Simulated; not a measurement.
# Cs2NaVCl6, a composed functional: a self-consistent calculation at fixed positions

Program: an electronic-structure code (development build), plane waves with its own PAW datasets. The cell is strained, with displaced atoms. It was generated, and needn't be a real material.

## Input

Lengths are in Å, energies in eV and positions fractional. Keys for the starting density, mixing and convergence are left out.

```yaml
crystal:
  lattice:
    - [-0.141927, 5.271404, 5.258826]
    - [5.136297, -0.075758, 5.192658]
    - [5.134748, 5.203687, -0.074209]
  atoms:
    - { symbol: Cs, position: [0.256333, 0.275816, 0.243865] }
    - { symbol: Cs, position: [0.719719, 0.778247, 0.712044] }
    - { symbol: Na, position: [0.501196, 0.476577, 0.520625] }
    - { symbol: V, position: [0.059228, 0.999754, 0.003342] }
    - { symbol: Cl, position: [0.191309, 0.755439, 0.821576] }
    - { symbol: Cl, position: [0.783275, 0.237702, 0.728943] }
    - { symbol: Cl, position: [0.745648, 0.214706, 0.192017] }
    - { symbol: Cl, position: [0.228996, 0.766103, 0.274192] }
    - { symbol: Cl, position: [0.752218, 0.748328, 0.241732] }
    - { symbol: Cl, position: [0.285293, 0.198688, 0.728192] }
kpoints:
  mp_grid: { grid: [3, 3, 3], shift: [0.0, 0.5, 0.5] }
magnetization:
  spin_polarized: false
scf:
  occupations: { method: fermi_dirac }
  lower_state_search: "off"
hamiltonian:
  pseudopotentials: { kind: paw }
  xc:
    exchange: { pbe: { weight: 1.0, kappa: 0.743, mu: 0.2364 } }
    correlation: pbe
basis:
  ecutwfc: 420
```

## Result

- Free energy: -22284.4976 eV per cell, -2228.4498 eV per atom (its zero depends on the PAW datasets)
- Energy extrapolated to zero smearing: -22284.3253 eV per cell
- Valence electrons: 82
- k-points at the start of the run: 14
- Spin: not polarised

Electrons near each atom are the smooth valence density's integral over a sphere (radii in Å: Cs 1.40, Na 1.40, V 1.40, Cl 1.28). The spheres may overlap, only waves up to 11 Å⁻¹ are summed, and the values aren't ionic charges.

| Atom | Electrons |
|---|---|
| Cs 1 | 6.69 |
| Cs 2 | 6.69 |
| Na 3 | 8.29 |
| V 4 | 12.08 |
| Cl 5 | 6.25 |
| Cl 6 | 6.20 |
| Cl 7 | 6.25 |
| Cl 8 | 6.23 |
| Cl 9 | 6.19 |
| Cl 10 | 6.28 |

Long-wave Fourier components of the smooth valence density, as the integral over the cell of the density times exp(-iG·r), in electrons:

| h k l | d, Å | Re | Im |
|---|---|---|---|
| 1 0 0 | 6.166 | 3.75 | -3.39 |
| 0 1 0 | 6.063 | 7.82 | -0.69 |
| 0 0 1 | 6.061 | 4.47 | 0.36 |
| 1 1 1 | 5.947 | 9.48 | -2.68 |
| 1 0 1 | 5.274 | 17.0 | -5.77 |
| 1 1 0 | 5.261 | 16.6 | 0.37 |
| 0 1 1 | 5.204 | 18.8 | 2.47 |
| 1 -1 0 | 3.756 | 15.1 | -5.62 |
| 1 0 -1 | 3.751 | 16.9 | -3.12 |
| 0 1 -1 | 3.729 | 14.8 | 0.14 |
| 2 1 1 | 3.721 | 11.8 | -1.14 |
| 1 1 2 | 3.654 | 17.0 | -1.78 |
| 1 2 1 | 3.651 | 16.9 | -9.34 |
| 2 0 1 | 3.206 | -1.68 | -4.24 |

This state isn't known to be the ground state.
